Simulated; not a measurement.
# Pa2, PBEsol: a self-consistent calculation at fixed positions

Program: an electronic-structure code (development build), plane waves with its own PAW datasets. The cell is a known structure type with other elements put in, at an estimated volume. It was generated, and needn't be a real material.

## Input

Lengths are in Å, energies in eV and positions fractional. Keys for the starting density, mixing and convergence are left out.

```yaml
crystal:
  lattice:
    - [3.386547, 0.0, 0.0]
    - [-1.693273, 2.932836, 0.0]
    - [0.0, 0.0, 5.30395]
  atoms:
    - { symbol: Pa, position: [0.33333, 0.66667, 0.25] }
    - { symbol: Pa, position: [0.66666, 0.33333, 0.75] }
kpoints:
  mp_grid: { grid: [6, 6, 4], shift: [0.0, 0.0, 0.5] }
magnetization:
  spin_polarized: false
scf:
  occupations: { method: fermi_dirac }
  lower_state_search: "off"
hamiltonian:
  pseudopotentials: { kind: paw }
  xc: pbesol
basis:
  ecutwfc: 420
```

## Result

- Free energy: -26933.4386 eV per cell, -13466.7193 eV per atom (its zero depends on the PAW datasets)
- Energy extrapolated to zero smearing: -26933.3509 eV per cell
- Valence electrons: 26
- k-points at the start of the run: 14
- Spin: not polarised

Electrons near each atom are the smooth valence density's integral over a sphere (radii in Å: Pa 1.40). The spheres may overlap, only waves up to 11 Å⁻¹ are summed, and the values aren't ionic charges.

| Atom | Electrons |
|---|---|
| Pa 1 | 9.92 |
| Pa 2 | 9.92 |

Long-wave Fourier components of the smooth valence density, as its integral over the cell times exp(-iG·r), in electrons:

| h k l | d, Å | Re | Im |
|---|---|---|---|
| 0 1 0 | 2.933 | -4.50 | 0.00 |
| 1 0 0 | 2.933 | -4.50 | 0.00 |
| 1 -1 0 | 2.933 | -4.50 | 0.00 |
| 0 0 2 | 2.652 | -7.18 | 0.00 |
| 0 1 1 | 2.567 | 5.77 | 0.00 |
| 0 1 -1 | 2.567 | -5.77 | 0.00 |
| 1 0 1 | 2.567 | -5.77 | 0.00 |
| 1 0 -1 | 2.567 | 5.77 | 0.00 |
| 1 -1 1 | 2.567 | 5.77 | 0.00 |
| 1 -1 -1 | 2.567 | -5.77 | 0.00 |
| 0 1 2 | 1.967 | 1.52 | 0.00 |
| 0 1 -2 | 1.967 | 1.52 | 0.00 |
| 1 0 2 | 1.967 | 1.52 | 0.00 |
| 1 0 -2 | 1.967 | 1.52 | 0.00 |

This state isn't known to be the ground state.
